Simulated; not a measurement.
# Zn2Mn4As4, r2SCAN +U: a self-consistent calculation at fixed positions

Program: an electronic-structure code (development build), plane waves with its own PAW datasets. The cell is a crystal's, with a point defect. It was generated, and needn't be a real material.

## Input

Lengths are in Å, energies in eV and positions fractional. Keys for the starting density, mixing and convergence are left out.

```yaml
crystal:
  lattice:
    - [6.255717, 3.536958, 0.102635]
    - [-2.086561, 3.539247, -0.036165]
    - [4.282409, -0.003856, 6.516974]
  atoms:
    - { symbol: Zn, position: [0.476018, 0.180361, 0.376229] }
    - { symbol: Mn, position: [0.974757, 0.692944, 0.378053] }
    - { symbol: Mn, position: [0.03435, 0.282718, 0.61852] }
    - { symbol: Mn, position: [0.524442, 0.79163, 0.627952] }
    - { symbol: As, position: [0.29432, 0.39627, 0.758333] }
    - { symbol: As, position: [0.782341, 0.927738, 0.770671] }
    - { symbol: As, position: [0.221043, 0.081709, 0.234317] }
    - { symbol: As, position: [0.729132, 0.590497, 0.211422] }
    - { symbol: Zn, position: [0.98857, 0.989125, 0.003645] }
    - { symbol: Mn, position: [0.503154, 0.47255, 0.995401] }
kpoints:
  mp_grid: { grid: [3, 5, 3], shift: [0.5, 0.0, 0.0] }
magnetization:
  spin_polarized: false
scf:
  occupations: { method: fermi_dirac, width: 0.0232 }
  lower_state_search: "off"
hamiltonian:
  pseudopotentials: { kind: paw }
  xc: r2scan
  hubbard:
    projectors: all-electron-ortho-atomic
    sites: [{ species: Mn, l: d, u_eff: 1.69 }]
basis:
  ecutwfc: 500
```

## Result

- Free energy: -41711.5464 eV per cell, -4171.1546 eV per atom (its zero depends on the PAW datasets)
- Energy extrapolated to zero smearing: -41711.5432 eV per cell
- Valence electrons: 144
- k-points at the start of the run: 23
- Spin: not polarised

Electrons near each atom are the smooth valence density's integral over a sphere (radii in Å: Zn 1.40, Mn 1.40, As 1.40). The spheres may overlap, only waves up to 11 Å⁻¹ are summed, and the values aren't ionic charges.

| Atom | Electrons |
|---|---|
| Zn 1 | 11.31 |
| Mn 2 | 14.27 |
| Mn 3 | 14.36 |
| Mn 4 | 14.30 |
| As 5 | 14.21 |
| As 6 | 14.22 |
| As 7 | 14.20 |
| As 8 | 14.15 |
| Zn 9 | 10.96 |
| Mn 10 | 14.00 |

Eigenvalues of the Hubbard occupation matrices (for one spin):

- Mn 2 3d: 0.20 0.26 0.73 0.84 0.90
- Mn 3 3d: 0.18 0.47 0.63 0.79 0.91
- Mn 4 3d: 0.21 0.26 0.73 0.84 0.90
- Mn 10 3d: 0.12 0.17 0.84 0.87 0.94

Long-wave Fourier components of the smooth valence density, as its integral over the cell times exp(-iG·r), in electrons:

| h k l | d, Å | Re | Im |
|---|---|---|---|
| 0 0 1 | 6.445 | -5.58 | 2.44 |
| 1 0 1 | 6.353 | -4.88 | -0.52 |
| 1 0 0 | 6.199 | -0.54 | 1.10 |
| 0 1 -1 | 3.933 | -6.79 | -2.07 |
| 0 1 0 | 3.894 | -0.13 | -0.48 |
| 1 0 2 | 3.735 | -0.24 | 3.64 |
| 1 0 -1 | 3.641 | -4.81 | 7.66 |
| 1 -1 1 | 3.593 | -33.8 | -1.29 |
| 2 0 1 | 3.591 | -21.1 | 4.65 |
| 1 1 0 | 3.539 | -14.8 | 0.29 |
| 0 0 2 | 3.222 | -19.7 | -5.02 |
| 1 -1 2 | 3.179 | 24.4 | -6.58 |
| 2 0 2 | 3.176 | 39.6 | -0.72 |
| 1 1 -1 | 3.103 | 43.6 | 1.18 |

This state isn't known to be the ground state.
